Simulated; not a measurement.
# Na2Cu2, PBE: a self-consistent calculation at fixed positions

Program: an electronic-structure code (development build), plane waves with its own PAW datasets. The cell is disordered. It was generated, and needn't be a real material.

## Input

Lengths are in Å, energies in eV and positions fractional. Keys for the starting density, mixing and convergence are left out.

```yaml
crystal:
  lattice:
    - [4.628532, -0.520626, 0.175671]
    - [0.368663, 4.511426, 0.754453]
    - [0.502735, 1.134415, 4.115455]
  atoms:
    - { symbol: Na, position: [0.996504, 0.775539, 0.816024] }
    - { symbol: Na, position: [0.437073, 0.605289, 0.289741] }
    - { symbol: Cu, position: [0.674852, 0.243016, 0.874588] }
    - { symbol: Cu, position: [0.147583, 0.158078, 0.127053] }
kpoints:
  mp_grid: { grid: [4, 4, 5], shift: [0.0, 0.0, 0.5] }
magnetization:
  spin_polarized: false
scf:
  occupations: { method: fermi_dirac }
  lower_state_search: "off"
hamiltonian:
  pseudopotentials: { kind: paw }
  xc: pbe
basis:
  ecutwfc: 420
```

## Result

- Free energy: -16221.2548 eV per cell, -4055.3137 eV per atom (its zero depends on the PAW datasets)
- Energy extrapolated to zero smearing: -16221.2290 eV per cell
- Valence electrons: 56
- k-points at the start of the run: 42
- Spin: not polarised

Electrons near each atom are the smooth valence density's integral over a sphere (radii in Å: Na 1.40, Cu 1.40). The spheres may overlap, only waves up to 11 Å⁻¹ are summed, and the values aren't ionic charges.

| Atom | Electrons |
|---|---|
| Na 1 | 8.43 |
| Na 2 | 8.36 |
| Cu 3 | 18.33 |
| Cu 4 | 18.36 |

Long-wave Fourier components of the smooth valence density, as its integral over the cell times exp(-iG·r), in electrons:

| h k l | d, Å | Re | Im |
|---|---|---|---|
| 1 0 0 | 4.609 | 3.03 | -1.25 |
| 0 1 0 | 4.136 | 5.01 | -18.2 |
| 0 0 1 | 3.846 | 23.6 | -0.52 |
| 0 1 1 | 3.735 | 7.92 | -17.9 |
| 1 -1 0 | 3.217 | 5.90 | -6.02 |
| 1 0 1 | 3.193 | -14.9 | 2.80 |
| 1 1 1 | 3.001 | -18.3 | 5.77 |
| 1 1 0 | 2.956 | 14.9 | -1.64 |
| 1 -1 -1 | 2.812 | -15.6 | 13.7 |
| 1 0 -1 | 2.760 | 24.7 | 0.52 |
| 0 1 -1 | 2.354 | 7.23 | -15.8 |
| 2 0 0 | 2.305 | -0.92 | -17.8 |
| 0 2 1 | 2.278 | -29.4 | -18.2 |
| 1 -1 1 | 2.225 | 14.6 | -25.0 |

This state isn't known to be the ground state.
